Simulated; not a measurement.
# V2Na2O6B2, PBE +U: a self-consistent calculation at fixed positions

Program: an electronic-structure code (development build), plane waves with its own PAW datasets. The cell is a known structure type with other elements put in, then strained and with its atoms displaced. It was generated, and needn't be a real material.

## Input

Lengths are in Å, energies in eV and positions fractional. Keys for the starting density, mixing and convergence are left out.

```yaml
crystal:
  lattice:
    - [4.871884, 0.024073, 0.12352]
    - [2.414811, -4.31444, 0.10844]
    - [0.770596, 0.062279, -5.174133]
  atoms:
    - { symbol: V, position: [0.001308, 0.99633, 0.005925] }
    - { symbol: V, position: [0.996592, 0.005119, 0.497806] }
    - { symbol: Na, position: [0.332667, 0.325249, 0.761537] }
    - { symbol: Na, position: [0.661826, 0.690871, 0.261731] }
    - { symbol: O, position: [0.819366, 0.819256, 0.810698] }
    - { symbol: O, position: [0.368407, 0.827802, 0.718346] }
    - { symbol: O, position: [0.188922, 0.172579, 0.19563] }
    - { symbol: O, position: [0.624906, 0.182407, 0.285245] }
    - { symbol: O, position: [0.816805, 0.361919, 0.758989] }
    - { symbol: O, position: [0.178114, 0.650343, 0.233884] }
    - { symbol: B, position: [0.680256, 0.658263, 0.747337] }
    - { symbol: B, position: [0.321142, 0.337045, 0.252899] }
  symmetry: { detect: false, time_reversal: true }
kpoints:
  mp_grid: { grid: [4, 4, 4], shift: [0.0, 0.5, 0.0] }
magnetization:
  spin_polarized: true
scf:
  occupations: { method: fermi_dirac }
  lower_state_search: "off"
hamiltonian:
  pseudopotentials: { kind: paw }
  xc: pbe
  hubbard:
    projectors: all-electron-ortho-atomic
    sites: [{ species: V, l: d, u_eff: 6.27 }]
basis:
  ecutwfc: 420
```

## Result

- Free energy: -12516.2188 eV per cell, -1043.0182 eV per atom (its zero depends on the PAW datasets)
- Energy extrapolated to zero smearing: -12516.2188 eV per cell
- Valence electrons: 86
- k-points at the start of the run: 32
- Spin: collinear
- Total spin moment of the cell: about 0.0 μB

Electrons near each atom are the smooth valence density's integral over a sphere (radii in Å: V 1.40, Na 1.40, O 0.95, B 1.15). The spheres may overlap, only waves up to 11 Å⁻¹ are summed, and the values aren't ionic charges. The spin moments are the program's own, from other spheres that don't overlap.

| Atom | Electrons | Spin moment, μB |
|---|---|---|
| V 1 | 13.31 | -2.02 |
| V 2 | 12.71 | 2.15 |
| Na 3 | 8.46 | 0.00 |
| Na 4 | 8.48 | 0.00 |
| O 5 | 6.03 | -0.01 |
| O 6 | 5.99 | 0.00 |
| O 7 | 6.06 | 0.00 |
| O 8 | 6.02 | 0.00 |
| O 9 | 6.06 | 0.00 |
| O 10 | 6.01 | 0.00 |
| B 11 | 6.08 | 0.00 |
| B 12 | 5.97 | 0.00 |

Long-wave Fourier components of the smooth valence density, as its integral over the cell times exp(-iG·r), in electrons:

| h k l | d, Å | Re | Im |
|---|---|---|---|
| 0 0 1 | 5.191 | 2.45 | -0.57 |
| 0 1 0 | 4.325 | 15.2 | 0.44 |
| 1 0 0 | 4.234 | 12.4 | -0.19 |
| 1 1 0 | 4.210 | 11.3 | 0.17 |
| 1 0 1 | 3.488 | 2.30 | -1.33 |
| 1 1 1 | 3.434 | -0.87 | 1.01 |
| 0 1 -1 | 3.360 | -1.09 | 1.49 |
| 0 1 1 | 3.287 | 1.46 | -1.31 |
| 1 1 -1 | 3.127 | -3.77 | 1.54 |
| 1 0 -1 | 3.107 | 3.62 | -1.15 |
| 0 0 2 | 2.595 | -21.1 | 1.52 |
| 1 -1 0 | 2.484 | 20.8 | -0.29 |
| 1 2 0 | 2.470 | 20.3 | -1.03 |
| 2 1 0 | 2.418 | 20.9 | 0.02 |

This state isn't known to be the ground state.
